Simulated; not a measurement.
# GdZn3, a composed functional +U: a self-consistent calculation at fixed positions

Program: an electronic-structure code (development build), plane waves with its own PAW datasets. The cell is a known structure type with other elements put in, at an estimated volume. It was generated, and needn't be a real material.

## Input

Lengths are in Å, energies in eV and positions fractional. Keys for the starting density, mixing and convergence are left out.

```yaml
crystal:
  lattice:
    - [0.0, 3.564244, 3.564244]
    - [3.564244, 0.0, 3.564244]
    - [3.564244, 3.564244, 0.0]
  atoms:
    - { symbol: Gd, position: [0.0, 0.0, 0.0] }
    - { symbol: Zn, position: [0.5, 0.5, 0.5] }
    - { symbol: Zn, position: [0.25, 0.25, 0.25] }
    - { symbol: Zn, position: [0.75, 0.75, 0.75] }
kpoints:
  mp_grid: { grid: [5, 5, 5], shift: [0.0, 0.0, 0.0] }
magnetization:
  spin_polarized: false
scf:
  occupations: { method: gaussian, width: 0.0384 }
hamiltonian:
  pseudopotentials: { kind: paw }
  xc: { exchange: pbe, correlation: pbe }
  hubbard:
    projectors: all-electron-ortho-atomic
    sites: [{ species: Gd, l: f, u_eff: 4.87 }]
basis:
  ecutwfc: 420
```

## Result

- Free energy: -19281.8453 eV per cell, -4820.4613 eV per atom (its zero depends on the PAW datasets)
- Energy extrapolated to zero smearing: -19281.8438 eV per cell
- Valence electrons: 54
- k-points at the start of the run: 63 (the crystal's symmetry wasn't imposed)
- Spin: not polarised

Electrons near each atom are the smooth valence density's integral over a sphere (radii in Å: Gd 1.40, Zn 1.40). The spheres may overlap, only waves up to 11 Å⁻¹ are summed, and the values aren't ionic charges.

| Atom | Electrons |
|---|---|
| Gd 1 | 15.93 |
| Zn 2 | 11.05 |
| Zn 3 | 11.08 |
| Zn 4 | 11.08 |

Eigenvalues of the Hubbard occupation matrices (for one spin):

- Gd 1 4f: 0.00 0.00 0.00 0.97 0.98 0.98 0.98

Long-wave Fourier components of the smooth valence density, as the integral over the cell of the density times exp(-iG·r), in electrons:

| h k l | d, Å | Re | Im |
|---|---|---|---|
| 1 1 1 | 4.116 | 3.36 | 0.00 |
| 0 0 1 | 4.116 | 3.36 | 0.00 |
| 0 1 0 | 4.116 | 3.36 | 0.00 |
| 1 0 0 | 4.116 | 3.36 | 0.00 |
| 0 1 1 | 3.564 | 2.85 | 0.00 |
| 1 0 1 | 3.564 | 2.85 | 0.00 |
| 1 1 0 | 3.564 | 2.85 | 0.00 |
| 0 1 -1 | 2.520 | 31.7 | 0.00 |
| 1 0 -1 | 2.520 | 31.7 | 0.00 |
| 1 1 2 | 2.520 | 31.7 | 0.00 |
| 1 2 1 | 2.520 | 31.7 | 0.00 |
| 1 -1 0 | 2.520 | 31.7 | 0.00 |
| 2 1 1 | 2.520 | 31.7 | 0.00 |
| 0 1 2 | 2.149 | 0.77 | 0.00 |

This state isn't known to be the ground state. Spin polarisation was switched off, and a magnetic state may lie much lower.
